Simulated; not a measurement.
# LaCd2Mg2, PBE: a self-consistent calculation at fixed positions

Program: an electronic-structure code (development build), plane waves with its own PAW datasets. The cell is a known structure type with other elements put in, then strained and with its atoms displaced. It was generated, and needn't be a real material.

## Input

Lengths are in Å, energies in eV and positions fractional. Keys for the starting density, mixing and convergence are left out.

```yaml
crystal:
  lattice:
    - [4.360741, -0.0201, 0.035322]
    - [-2.197778, 3.872725, -0.121956]
    - [0.05801, -0.197784, 7.257727]
  atoms:
    - { symbol: La, position: [0.003465, 0.003096, 0.001072] }
    - { symbol: Cd, position: [0.709296, 0.344145, 0.263739] }
    - { symbol: Cd, position: [0.377421, 0.693365, 0.772844] }
    - { symbol: Mg, position: [0.668803, 0.31633, 0.639719] }
    - { symbol: Mg, position: [0.323947, 0.663274, 0.375783] }
kpoints:
  mp_grid: { grid: [5, 5, 3], shift: [0.5, 0.0, 0.0] }
magnetization:
  spin_polarized: false
scf:
  occupations: { method: fermi_dirac }
  lower_state_search: "off"
hamiltonian:
  pseudopotentials: { kind: paw }
  xc: pbe
basis:
  ecutwfc: 420
```

## Result

- Free energy: -26605.7326 eV per cell, -5321.1465 eV per atom (its zero depends on the PAW datasets)
- Energy extrapolated to zero smearing: -26605.6663 eV per cell
- Valence electrons: 71
- k-points at the start of the run: 38
- Spin: not polarised

Electrons near each atom are the smooth valence density's integral over a sphere (radii in Å: La 1.40, Cd 1.40, Mg 1.40). The spheres may overlap, only waves up to 11 Å⁻¹ are summed, and the values aren't ionic charges.

| Atom | Electrons |
|---|---|
| La 1 | 8.28 |
| Cd 2 | 18.99 |
| Cd 3 | 19.02 |
| Mg 4 | 9.06 |
| Mg 5 | 9.09 |

Long-wave Fourier components of the smooth valence density, as its integral over the cell times exp(-iG·r), in electrons:

| h k l | d, Å | Re | Im |
|---|---|---|---|
| 0 0 1 | 7.249 | -2.37 | 0.43 |
| 0 1 0 | 3.858 | -15.6 | 1.08 |
| 1 -1 0 | 3.810 | -19.7 | 2.92 |
| 1 0 0 | 3.782 | -16.6 | 3.89 |
| 0 0 2 | 3.624 | -25.3 | 6.92 |
| 0 1 -1 | 3.485 | 25.6 | -0.74 |
| 1 -1 1 | 3.430 | -4.49 | 5.31 |
| 1 0 -1 | 3.371 | -5.97 | 4.96 |
| 1 0 1 | 3.336 | 22.2 | -9.27 |
| 0 1 1 | 3.332 | -6.29 | 6.11 |
| 1 -1 -1 | 3.318 | 24.9 | -0.95 |
| 0 1 -2 | 2.716 | 28.2 | 3.40 |
| 1 -1 2 | 2.681 | 4.22 | -3.18 |
| 1 0 -2 | 2.634 | 3.11 | -1.83 |

This state isn't known to be the ground state.
